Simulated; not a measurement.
# ZrCo3B2, LDA: a self-consistent calculation at fixed positions

Program: an electronic-structure code (development build), plane waves with its own PAW datasets. The cell is strained, with displaced atoms. It was generated, and needn't be a real material.

## Input

Lengths are in Å, energies in eV and positions fractional. Keys for the starting density, mixing and convergence are left out.

```yaml
crystal:
  lattice:
    - [2.411036, 4.251451, 0.090993]
    - [-2.360792, 4.222442, 0.007123]
    - [0.052481, 0.035447, 2.984506]
  atoms:
    - { symbol: Zr, position: [0.989692, 0.007764, 0.005478] }
    - { symbol: Co, position: [0.506121, 0.495887, 0.484633] }
    - { symbol: Co, position: [0.507159, 0.986775, 0.497232] }
    - { symbol: Co, position: [0.003137, 0.488087, 0.491535] }
    - { symbol: B, position: [0.33676, 0.328146, 0.993302] }
    - { symbol: B, position: [0.660529, 0.668782, 0.013552] }
kpoints:
  mp_grid: { grid: [4, 4, 6], shift: [0.0, 0.5, 0.0] }
magnetization:
  spin_polarized: false
scf:
  occupations: { method: fermi_dirac }
  lower_state_search: "off"
hamiltonian:
  pseudopotentials: { kind: paw }
  xc: lda
basis:
  ecutwfc: 420
```

## Result

- Free energy: -19569.2599 eV per cell, -3261.5433 eV per atom (its zero depends on the PAW datasets)
- Energy extrapolated to zero smearing: -19569.2172 eV per cell
- Valence electrons: 69
- k-points at the start of the run: 48
- Spin: not polarised

Electrons near each atom are the smooth valence density's integral over a sphere (radii in Å: Zr 1.40, Co 1.39, B 1.15). The spheres may overlap, only waves up to 11 Å⁻¹ are summed, and the values aren't ionic charges.

| Atom | Electrons |
|---|---|
| Zr 1 | 10.12 |
| Co 2 | 17.67 |
| Co 3 | 17.76 |
| Co 4 | 17.65 |
| B 5 | 3.17 |
| B 6 | 3.29 |

Long-wave Fourier components of the smooth valence density, as its integral over the cell times exp(-iG·r), in electrons:

| h k l | d, Å | Re | Im |
|---|---|---|---|
| 1 1 0 | 4.236 | -8.31 | -1.45 |
| 1 0 0 | 4.176 | -8.46 | 1.44 |
| 0 1 0 | 4.136 | -8.29 | -0.67 |
| 0 0 1 | 2.982 | -29.1 | -2.40 |
| 1 0 1 | 2.477 | 14.9 | 0.13 |
| 1 1 1 | 2.466 | 14.6 | 0.81 |
| 2 1 0 | 2.442 | -4.90 | 0.52 |
| 0 1 -1 | 2.441 | 14.6 | -1.39 |
| 1 2 0 | 2.418 | -4.96 | -0.16 |
| 1 1 -1 | 2.413 | 14.7 | 1.65 |
| 0 1 1 | 2.398 | 14.4 | 1.32 |
| 1 -1 0 | 2.385 | -4.91 | 2.25 |
| 1 0 -1 | 2.380 | 14.1 | -0.98 |
| 2 2 0 | 2.118 | 32.8 | 1.70 |

This state isn't known to be the ground state.
